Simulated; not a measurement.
# Rh6La8, r2SCAN: a self-consistent calculation at fixed positions

Program: an electronic-structure code (development build), plane waves with its own PAW datasets. The cell is disordered. It was generated, and needn't be a real material.

## Input

Lengths are in Å, energies in eV and positions fractional. Keys for the starting density, mixing and convergence are left out.

```yaml
crystal:
  lattice:
    - [6.131329, 1.140005, 1.078158]
    - [-0.97633, 8.643283, 1.225662]
    - [-2.057608, -0.748849, 6.752323]
  atoms:
    - { symbol: Rh, position: [0.716905, 0.412697, 0.725659] }
    - { symbol: Rh, position: [0.456661, 0.666817, 0.923145] }
    - { symbol: Rh, position: [0.636529, 0.235118, 0.002783] }
    - { symbol: Rh, position: [0.644784, 0.819772, 0.18313] }
    - { symbol: Rh, position: [0.843544, 0.120515, 0.766836] }
    - { symbol: Rh, position: [0.745991, 0.61455, 0.460731] }
    - { symbol: La, position: [0.01576, 0.711583, 0.7536] }
    - { symbol: La, position: [0.851769, 0.51005, 0.110106] }
    - { symbol: La, position: [0.491217, 0.868389, 0.602883] }
    - { symbol: La, position: [0.409814, 0.170005, 0.318069] }
    - { symbol: La, position: [0.347882, 0.537516, 0.279822] }
    - { symbol: La, position: [0.912084, 0.004244, 0.421776] }
    - { symbol: La, position: [0.180601, 0.319953, 0.870825] }
    - { symbol: La, position: [0.185105, 0.893563, 0.104553] }
kpoints:
  mp_grid: { grid: [3, 2, 3], shift: [0.5, 0.5, 0.5] }
magnetization:
  spin_polarized: false
scf:
  occupations: { method: fermi_dirac }
  lower_state_search: "off"
hamiltonian:
  pseudopotentials: { kind: paw }
  xc: r2scan
basis:
  ecutwfc: 500
```

## Result

- Free energy: -88609.8868 eV per cell, -6329.2776 eV per atom (its zero depends on the PAW datasets)
- Energy extrapolated to zero smearing: -88609.6252 eV per cell
- Valence electrons: 190
- k-points at the start of the run: 9
- Spin: not polarised

Electrons near each atom are the smooth valence density's integral over a sphere (radii in Å: Rh 1.40, La 1.40). The spheres may overlap, only waves up to 11 Å⁻¹ are summed, and the values aren't ionic charges.

| Atom | Electrons |
|---|---|
| Rh 1 | 16.23 |
| Rh 2 | 16.38 |
| Rh 3 | 16.27 |
| Rh 4 | 16.30 |
| Rh 5 | 16.26 |
| Rh 6 | 16.45 |
| La 7 | 8.42 |
| La 8 | 8.43 |
| La 9 | 8.33 |
| La 10 | 8.41 |
| La 11 | 8.37 |
| La 12 | 8.40 |
| La 13 | 8.28 |
| La 14 | 8.40 |

Long-wave Fourier components of the smooth valence density, as its integral over the cell times exp(-iG·r), in electrons:

| h k l | d, Å | Re | Im |
|---|---|---|---|
| 0 1 0 | 8.721 | -10.8 | 11.5 |
| 0 0 1 | 7.011 | 19.9 | 8.33 |
| 1 0 0 | 6.235 | -21.9 | 45.5 |
| 0 1 1 | 5.676 | 15.1 | -17.6 |
| 1 1 0 | 5.339 | 15.2 | -16.8 |
| 0 1 -1 | 5.274 | -22.1 | -1.85 |
| 1 0 -1 | 5.034 | 0.23 | -23.0 |
| 1 -1 0 | 4.842 | 1.21 | 2.57 |
| 1 1 -1 | 4.416 | 11.4 | -24.8 |
| 0 2 0 | 4.361 | -13.7 | -13.6 |
| 1 0 1 | 4.357 | -23.5 | 5.30 |
| 1 -1 -1 | 4.306 | -12.7 | 27.5 |
| 1 1 1 | 4.097 | 23.1 | 34.7 |
| 0 2 1 | 3.834 | -21.0 | -0.32 |

This state isn't known to be the ground state.
